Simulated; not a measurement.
# Y2P2O8, a composed functional: a self-consistent calculation at fixed positions

Program: an electronic-structure code (development build), plane waves with its own PAW datasets. The cell matches entry 9001654 of the Crystallography Open Database, at 0.991 times its volume per atom.

## Input

Lengths are in Å, energies in eV and positions fractional. Keys for the starting density, mixing and convergence are left out.

```yaml
crystal:
  lattice:
    - [-3.436976, 3.436976, 3.004731]
    - [3.436976, -3.436976, 3.004731]
    - [3.436976, 3.436976, -3.004731]
  atoms:
    - { symbol: "Y", position: [0.875, 0.125, 0.75] }
    - { symbol: "Y", position: [0.125, 0.875, 0.25] }
    - { symbol: P, position: [0.625, 0.375, 0.25] }
    - { symbol: P, position: [0.375, 0.625, 0.75] }
    - { symbol: O, position: [0.2911, 0.2158, 0.0753] }
    - { symbol: O, position: [0.2158, 0.6405, 0.9247] }
    - { symbol: O, position: [0.6405, 0.2158, 0.4247] }
    - { symbol: O, position: [0.2158, 0.2911, 0.5753] }
    - { symbol: O, position: [0.7089, 0.7842, 0.9247] }
    - { symbol: O, position: [0.7842, 0.7089, 0.4247] }
    - { symbol: O, position: [0.3595, 0.7842, 0.5753] }
    - { symbol: O, position: [0.7842, 0.3595, 0.0753] }
kpoints:
  mp_grid: { grid: [4, 4, 4], shift: [0.0, 0.0, 0.0] }
magnetization:
  spin_polarized: false
scf:
  occupations: { method: fermi_dirac, width: 0.0392 }
  lower_state_search: "off"
hamiltonian:
  pseudopotentials: { kind: paw }
  xc: { exchange: { pbe: 0.69, slater: 0.31 }, correlation: pbe }
basis:
  ecutwfc: 420
```

## Result

- Free energy: -13596.1710 eV per cell, -1133.0142 eV per atom (its zero depends on the PAW datasets)
- Energy extrapolated to zero smearing: -13596.1710 eV per cell
- Valence electrons: 80
- k-points at the start of the run: 13
- Spin: not polarised

Electrons near each atom are the smooth valence density's integral over a sphere (radii in Å: Y 1.40, P 1.39, O 0.95). The spheres may overlap, only waves up to 11 Å⁻¹ are summed, and the values aren't ionic charges.

| Atom | Electrons |
|---|---|
| Y 1 | 8.95 |
| Y 2 | 8.95 |
| P 3 | 9.90 |
| P 4 | 9.90 |
| O 5 | 5.92 |
| O 6 | 5.92 |
| O 7 | 5.92 |
| O 8 | 5.92 |
| O 9 | 5.92 |
| O 10 | 5.92 |
| O 11 | 5.92 |
| O 12 | 5.92 |

Long-wave Fourier components of the smooth valence density, as its integral over the cell times exp(-iG·r), in electrons:

| h k l | d, Å | Re | Im |
|---|---|---|---|
| 0 1 0 | 4.524 | 1.50 | 0.00 |
| 0 1 -1 | 4.524 | -1.50 | 0.00 |
| 1 0 0 | 4.524 | 1.50 | 0.00 |
| 1 0 -1 | 4.524 | 1.50 | 0.00 |
| 1 -1 1 | 3.437 | -24.0 | 0.00 |
| 1 -1 -1 | 3.437 | 24.0 | 0.00 |
| 0 1 1 | 2.737 | -4.67 | 0.00 |
| 0 1 -2 | 2.737 | 4.67 | 0.00 |
| 1 0 1 | 2.737 | 4.67 | 0.00 |
| 1 0 -2 | 2.737 | 4.67 | 0.00 |
| 1 -2 0 | 2.737 | 4.67 | 0.00 |
| 1 -2 1 | 2.737 | 4.67 | 0.00 |
| 2 -1 0 | 2.737 | 4.67 | 0.00 |
| 2 -1 -1 | 2.737 | -4.67 | 0.00 |

This state isn't known to be the ground state.
